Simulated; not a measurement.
# O3ClNa6Ge2, RPBE: a self-consistent calculation at fixed positions

Program: an electronic-structure code (development build), plane waves with its own PAW datasets. The cell is a crystal's, with a point defect. It was generated, and needn't be a real material.

## Input

Lengths are in Å, energies in eV and positions fractional. Keys for the starting density, mixing and convergence are left out.

```yaml
crystal:
  lattice:
    - [-0.046136, 0.010999, 6.212151]
    - [5.522901, -0.023668, -0.042532]
    - [2.760851, 5.483612, -3.117201]
  atoms:
    - { symbol: O, position: [0.150595, 0.113715, 0.289851] }
    - { symbol: O, position: [0.870514, 0.867526, 0.744212] }
    - { symbol: Cl, position: [0.358618, 0.429291, 0.743389] }
    - { symbol: O, position: [0.626173, 0.580421, 0.263161] }
    - { symbol: Na, position: [0.233237, 0.466239, 0.988587] }
    - { symbol: Na, position: [0.770853, 0.491182, 0.013011] }
    - { symbol: Ge, position: [0.014648, 0.996534, 0.013021] }
    - { symbol: Ge, position: [0.509148, 0.996041, 0.002146] }
    - { symbol: Na, position: [0.479505, 0.761052, 0.478283] }
    - { symbol: Na, position: [0.015146, 0.262672, 0.51479] }
    - { symbol: Na, position: [0.518095, 0.239825, 0.511071] }
    - { symbol: Na, position: [0.978432, 0.757806, 0.473915] }
kpoints:
  mp_grid: { grid: [4, 4, 3], shift: [0.0, 0.0, 0.5] }
magnetization:
  spin_polarized: false
scf:
  occupations: { method: fermi_dirac }
  lower_state_search: "off"
hamiltonian:
  pseudopotentials: { kind: paw }
  xc: rpbe
total_charge: 1
basis:
  ecutwfc: 420
```

## Result

- Free energy: -20334.0967 eV per cell, -1694.5081 eV per atom (its zero depends on the PAW datasets)
- Energy extrapolated to zero smearing: -20334.0138 eV per cell
- Valence electrons: 106
- k-points at the start of the run: 26
- Spin: not polarised

Electrons near each atom are the smooth valence density's integral over a sphere (radii in Å: O 0.95, Cl 1.28, Na 1.40, Ge 1.40). The spheres may overlap, only waves up to 11 Å⁻¹ are summed, and the values aren't ionic charges.

| Atom | Electrons |
|---|---|
| O 1 | 5.58 |
| O 2 | 5.55 |
| Cl 3 | 6.52 |
| O 4 | 5.55 |
| Na 5 | 8.52 |
| Na 6 | 8.40 |
| Ge 7 | 12.76 |
| Ge 8 | 12.84 |
| Na 9 | 8.46 |
| Na 10 | 8.44 |
| Na 11 | 8.43 |
| Na 12 | 8.46 |

Long-wave Fourier components of the smooth valence density, as its integral over the cell times exp(-iG·r), in electrons:

| h k l | d, Å | Re | Im |
|---|---|---|---|
| 0 0 1 | 5.501 | 6.36 | -2.15 |
| 1 0 0 | 5.417 | 1.43 | -1.06 |
| 1 0 -1 | 5.401 | 0.27 | -0.05 |
| 0 1 0 | 4.952 | 7.45 | -0.65 |
| 0 1 1 | 4.919 | 7.99 | -2.30 |
| 1 -1 -1 | 4.158 | 4.86 | 1.13 |
| 1 1 0 | 4.096 | -2.34 | -1.12 |
| 1 -1 0 | 3.331 | 16.1 | -1.00 |
| 1 -1 -2 | 3.303 | -18.5 | -0.90 |
| 1 1 -1 | 3.292 | 17.0 | 1.65 |
| 1 1 1 | 3.279 | -20.5 | -0.68 |
| 1 0 1 | 3.163 | 1.36 | 0.90 |
| 1 0 -2 | 3.153 | -1.84 | -0.03 |
| 2 0 -1 | 3.106 | -3.29 | -0.83 |

This state isn't known to be the ground state.
